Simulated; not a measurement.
# Mg2In, a composed functional: a self-consistent calculation at fixed positions

Program: an electronic-structure code (development build), plane waves with its own PAW datasets. The cell is a crystal's, with a point defect. It was generated, and needn't be a real material.

## Input

Lengths are in Å, energies in eV and positions fractional. Keys for the starting density, mixing and convergence are left out.

```yaml
crystal:
  lattice:
    - [4.596288, -0.00669, 0.00568]
    - [-0.00669, 4.529385, 0.009217]
    - [0.005447, 0.008839, 4.37337]
  atoms:
    - { symbol: Mg, position: [0.999777, 0.484505, 0.475054] }
    - { symbol: Mg, position: [0.507059, 0.995037, 0.538094] }
    - { symbol: In, position: [0.473891, 0.524587, 0.972792] }
kpoints:
  mp_grid: { grid: [4, 4, 4], shift: [0.0, 0.0, 0.5] }
magnetization:
  spin_polarized: false
scf:
  occupations: { method: methfessel_paxton, width: 0.1776 }
  lower_state_search: "off"
hamiltonian:
  pseudopotentials: { kind: paw }
  xc: { exchange: { rpbe: 0.59, rpw86: 0.41 }, correlation: vwn5 }
basis:
  ecutwfc: 420
```

## Result

- Free energy: -9562.5072 eV per cell, -3187.5024 eV per atom (its zero depends on the PAW datasets)
- Energy extrapolated to zero smearing: -9562.5060 eV per cell
- Valence electrons: 33
- k-points at the start of the run: 32
- Spin: not polarised

Electrons near each atom are the smooth valence density's integral over a sphere (radii in Å: Mg 1.40, In 1.40). The spheres may overlap, only waves up to 11 Å⁻¹ are summed, and the values aren't ionic charges.

| Atom | Electrons |
|---|---|
| Mg 1 | 8.80 |
| Mg 2 | 8.83 |
| In 3 | 11.47 |

Long-wave Fourier components of the smooth valence density, as the integral over the cell of the density times exp(-iG·r), in electrons:

| h k l | d, Å | Re | Im |
|---|---|---|---|
| 1 0 0 | 4.596 | -9.92 | -1.26 |
| 0 1 0 | 4.529 | -9.82 | 0.99 |
| 0 0 1 | 4.373 | -6.31 | 2.37 |
| 1 -1 0 | 3.231 | -6.87 | 3.77 |
| 1 1 0 | 3.221 | -6.48 | -0.55 |
| 1 0 1 | 3.172 | -7.65 | -5.80 |
| 1 0 -1 | 3.164 | -7.92 | 2.59 |
| 0 1 1 | 3.152 | -7.92 | 3.19 |
| 0 1 -1 | 3.140 | -7.14 | 0.16 |
| 1 -1 -1 | 2.600 | 19.4 | 0.40 |
| 1 1 1 | 2.599 | 19.3 | 1.18 |
| 1 -1 1 | 2.597 | 18.7 | 1.42 |
| 1 1 -1 | 2.588 | 19.4 | 0.06 |
| 2 0 0 | 2.298 | 17.8 | 1.31 |

This state isn't known to be the ground state.
